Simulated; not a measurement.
# O6K4Si2Li2, PBE: a self-consistent calculation at fixed positions

Program: an electronic-structure code (development build), plane waves with its own PAW datasets. The cell is a known structure type with other elements put in, then strained and with its atoms displaced. It was generated, and needn't be a real material.

## Input

Lengths are in Å, energies in eV and positions fractional. Keys for the starting density, mixing and convergence are left out.

```yaml
crystal:
  lattice:
    - [4.551676, 3.157655, -0.008289]
    - [4.548462, -3.153024, 0.00692]
    - [1.663545, 0.018798, -7.574844]
  atoms:
    - { symbol: O, position: [0.932342, 0.555098, 0.92187] }
    - { symbol: O, position: [0.415268, 0.089053, 0.064655] }
    - { symbol: K, position: [0.001393, 0.008361, 0.007557] }
    - { symbol: Si, position: [0.477534, 0.191849, 0.205094] }
    - { symbol: Si, position: [0.789589, 0.507453, 0.778262] }
    - { symbol: Li, position: [0.543429, 0.768809, 0.042866] }
    - { symbol: Li, position: [0.25469, 0.483967, 0.955675] }
    - { symbol: K, position: [0.483264, 0.175658, 0.689059] }
    - { symbol: K, position: [0.822218, 0.518813, 0.337996] }
    - { symbol: O, position: [0.519311, 0.598204, 0.778575] }
    - { symbol: O, position: [0.393025, 0.500224, 0.208433] }
    - { symbol: O, position: [0.673891, 0.060121, 0.341651] }
    - { symbol: O, position: [0.925257, 0.329302, 0.652821] }
    - { symbol: K, position: [0.161722, 0.830999, 0.494633] }
kpoints:
  mp_grid: { grid: [4, 4, 3], shift: [0.0, 0.0, 0.5] }
magnetization:
  spin_polarized: false
scf:
  occupations: { method: fermi_dirac }
  lower_state_search: "off"
hamiltonian:
  pseudopotentials: { kind: paw }
  xc: pbe
basis:
  ecutwfc: 420
```

## Result

- Free energy: -11243.1473 eV per cell, -803.0820 eV per atom (its zero depends on the PAW datasets)
- Energy extrapolated to zero smearing: -11243.0970 eV per cell
- Valence electrons: 86
- k-points at the start of the run: 26
- Spin: not polarised

Electrons near each atom are the smooth valence density's integral over a sphere (radii in Å: O 0.95, K 1.40, Si 1.40, Li 1.40). The spheres may overlap, only waves up to 11 Å⁻¹ are summed, and the values aren't ionic charges.

| Atom | Electrons |
|---|---|
| O 1 | 5.84 |
| O 2 | 5.97 |
| K 3 | 7.92 |
| Si 4 | 7.63 |
| Si 5 | 8.83 |
| Li 6 | 3.80 |
| Li 7 | 3.77 |
| K 8 | 7.89 |
| K 9 | 7.89 |
| O 10 | 5.98 |
| O 11 | 5.78 |
| O 12 | 5.79 |
| O 13 | 5.94 |
| K 14 | 7.85 |

Long-wave Fourier components of the smooth valence density, as its integral over the cell times exp(-iG·r), in electrons:

| h k l | d, Å | Re | Im |
|---|---|---|---|
| 0 0 1 | 7.574 | 5.82 | 0.44 |
| 0 1 0 | 5.146 | -5.14 | -4.63 |
| 1 0 0 | 5.146 | -4.49 | 4.04 |
| 1 0 1 | 4.535 | -2.15 | -0.82 |
| 0 1 1 | 4.517 | 1.93 | -4.80 |
| 1 1 0 | 4.444 | 0.09 | -0.72 |
| 1 1 1 | 4.252 | 2.95 | 0.12 |
| 0 1 -1 | 4.037 | -2.32 | 5.56 |
| 1 0 -1 | 4.023 | -1.97 | -6.85 |
| 0 0 2 | 3.787 | -1.24 | 0.47 |
| 1 1 -1 | 3.518 | -12.8 | 1.01 |
| 1 0 2 | 3.256 | 6.27 | -1.63 |
| 1 1 2 | 3.247 | 2.16 | -2.67 |
| 0 1 2 | 3.242 | 4.76 | 0.69 |

This state isn't known to be the ground state.
